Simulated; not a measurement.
# Cs4S6, a composed functional: a self-consistent calculation at fixed positions

Program: an electronic-structure code (development build), plane waves with its own PAW datasets. The cell is a known structure type with other elements put in, at an estimated volume. It was generated, and needn't be a real material.

## Input

Lengths are in Å, energies in eV and positions fractional. Keys for the starting density, mixing and convergence are left out.

```yaml
crystal:
  lattice:
    - [3.871348, 5.509244, 0.0]
    - [3.871348, -5.509244, 0.0]
    - [0.0, 0.0, -8.000624]
  atoms:
    - { symbol: Cs, position: [0.5735, 0.4265, 0.3256] }
    - { symbol: Cs, position: [0.4265, 0.5735, 0.8256] }
    - { symbol: Cs, position: [0.0987, 0.9013, 0.0452] }
    - { symbol: Cs, position: [0.9013, 0.0987, 0.5452] }
    - { symbol: S, position: [0.7895, 0.2105, 0.0] }
    - { symbol: S, position: [0.2105, 0.7895, 0.5] }
    - { symbol: S, position: [0.0644, 0.397, 0.1651] }
    - { symbol: S, position: [0.9356, 0.603, 0.6651] }
    - { symbol: S, position: [0.603, 0.9356, 0.1651] }
    - { symbol: S, position: [0.397, 0.0644, 0.6651] }
kpoints:
  mp_grid: { grid: [3, 3, 3], shift: [0.0, 0.0, 0.0] }
magnetization:
  spin_polarized: false
scf:
  occupations: { method: fermi_dirac, width: 0.0371 }
  lower_state_search: "off"
hamiltonian:
  pseudopotentials: { kind: paw }
  xc: { exchange: r2scan, correlation: pbe }
basis:
  ecutwfc: 500
```

## Result

- Free energy: -28186.0586 eV per cell, -2818.6059 eV per atom (its zero depends on the PAW datasets)
- Energy extrapolated to zero smearing: -28186.0586 eV per cell
- Valence electrons: 72
- k-points at the start of the run: 8
- Spin: not polarised

Electrons near each atom are the smooth valence density's integral over a sphere (radii in Å: Cs 1.40, S 1.32). The spheres may overlap, only waves up to 11 Å⁻¹ are summed, and the values aren't ionic charges.

| Atom | Electrons |
|---|---|
| Cs 1 | 6.70 |
| Cs 2 | 6.70 |
| Cs 3 | 6.71 |
| Cs 4 | 6.71 |
| S 5 | 5.18 |
| S 6 | 5.18 |
| S 7 | 5.23 |
| S 8 | 5.23 |
| S 9 | 5.23 |
| S 10 | 5.23 |

Long-wave Fourier components of the smooth valence density, as its integral over the cell times exp(-iG·r), in electrons:

| h k l | d, Å | Re | Im |
|---|---|---|---|
| 0 1 0 | 6.335 | 2.71 | 0.00 |
| 1 0 0 | 6.335 | 2.71 | 0.00 |
| 1 -1 0 | 5.509 | -6.31 | 0.00 |
| 0 1 1 | 4.967 | -4.33 | -0.58 |
| 0 1 -1 | 4.967 | 4.33 | -0.58 |
| 1 0 1 | 4.967 | 4.33 | 0.58 |
| 1 0 -1 | 4.967 | -4.33 | 0.58 |
| 1 -1 1 | 4.537 | 2.37 | 5.72 |
| 1 -1 -1 | 4.537 | -2.37 | 5.72 |
| 0 0 2 | 4.000 | 2.43 | -11.0 |
| 1 1 0 | 3.871 | 10.5 | 0.00 |
| 0 1 2 | 3.382 | 9.91 | -9.17 |
| 0 1 -2 | 3.382 | 9.91 | 9.17 |
| 1 0 2 | 3.382 | 9.91 | -9.17 |

This state isn't known to be the ground state.
